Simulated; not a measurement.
# Li2Rb4C2O8, PBE: a self-consistent calculation at fixed positions

Program: an electronic-structure code (development build), plane waves with its own PAW datasets. The cell is a known structure type with other elements put in, at an estimated volume. It was generated, and needn't be a real material.

## Input

Lengths are in Å, energies in eV and positions fractional. Keys for the starting density, mixing and convergence are left out.

```yaml
crystal:
  lattice:
    - [5.454559, 0.0, 0.0]
    - [2.727279, -5.504507, 0.0]
    - [0.0, 0.0, -7.510687]
  atoms:
    - { symbol: Li, position: [0.7056, 0.5888, 0.9726] }
    - { symbol: Li, position: [0.2944, 0.4112, 0.4726] }
    - { symbol: Rb, position: [0.1061, 0.7878, 0.20742] }
    - { symbol: Rb, position: [0.8939, 0.2122, 0.70742] }
    - { symbol: Rb, position: [0.43594, 0.12812, 0.05767] }
    - { symbol: Rb, position: [0.56406, 0.87188, 0.55767] }
    - { symbol: C, position: [0.1931, 0.6138, 0.7609] }
    - { symbol: C, position: [0.8069, 0.3862, 0.2609] }
    - { symbol: O, position: [0.1344, 0.7312, 0.5803] }
    - { symbol: O, position: [0.8656, 0.2688, 0.0803] }
    - { symbol: O, position: [0.3281, 0.3438, 0.7289] }
    - { symbol: O, position: [0.6719, 0.6562, 0.2289] }
    - { symbol: O, position: [0.3799, 0.6866, 0.8606] }
    - { symbol: O, position: [0.6201, 0.3134, 0.3606] }
    - { symbol: O, position: [0.9335, 0.6866, 0.8606] }
    - { symbol: O, position: [0.0665, 0.3134, 0.3606] }
kpoints:
  mp_grid: { grid: [4, 3, 3], shift: [0.0, 0.5, 0.0] }
magnetization:
  spin_polarized: false
scf:
  occupations: { method: fermi_dirac, width: 0.1412 }
  lower_state_search: "off"
hamiltonian:
  pseudopotentials: { kind: paw }
  xc: pbe
basis:
  ecutwfc: 420
```

## Result

- Free energy: -18522.1065 eV per cell, -1157.6317 eV per atom (its zero depends on the PAW datasets)
- Energy extrapolated to zero smearing: -18521.7653 eV per cell
- Valence electrons: 98
- k-points at the start of the run: 14
- Spin: not polarised

Electrons near each atom are the smooth valence density's integral over a sphere (radii in Å: Li 1.40, Rb 1.40, C 1.06, O 0.95). The spheres may overlap, only waves up to 11 Å⁻¹ are summed, and the values aren't ionic charges.

| Atom | Electrons |
|---|---|
| Li 1 | 4.30 |
| Li 2 | 4.30 |
| Rb 3 | 7.51 |
| Rb 4 | 7.51 |
| Rb 5 | 7.51 |
| Rb 6 | 7.51 |
| C 7 | 4.59 |
| C 8 | 4.59 |
| O 9 | 5.69 |
| O 10 | 5.69 |
| O 11 | 5.69 |
| O 12 | 5.69 |
| O 13 | 5.70 |
| O 14 | 5.70 |
| O 15 | 5.70 |
| O 16 | 5.70 |

Long-wave Fourier components of the smooth valence density, as its integral over the cell times exp(-iG·r), in electrons:

| h k l | d, Å | Re | Im |
|---|---|---|---|
| 0 1 0 | 5.505 | -12.4 | 0.00 |
| 1 0 0 | 4.888 | 3.21 | 0.00 |
| 1 1 0 | 4.888 | 3.21 | 0.00 |
| 0 1 1 | 4.440 | -7.19 | 2.05 |
| 0 1 -1 | 4.440 | 7.19 | 2.05 |
| 1 0 1 | 4.096 | 10.9 | 3.99 |
| 1 0 -1 | 4.096 | -10.9 | 3.99 |
| 1 1 1 | 4.096 | -10.9 | -3.99 |
| 1 1 -1 | 4.096 | 10.9 | -3.99 |
| 0 0 2 | 3.755 | -9.98 | -1.71 |
| 0 1 2 | 3.102 | 8.28 | -11.4 |
| 0 1 -2 | 3.102 | 8.28 | 11.4 |
| 1 -1 0 | 3.045 | -8.50 | 0.00 |
| 1 2 0 | 3.045 | -8.50 | 0.00 |

This state isn't known to be the ground state.
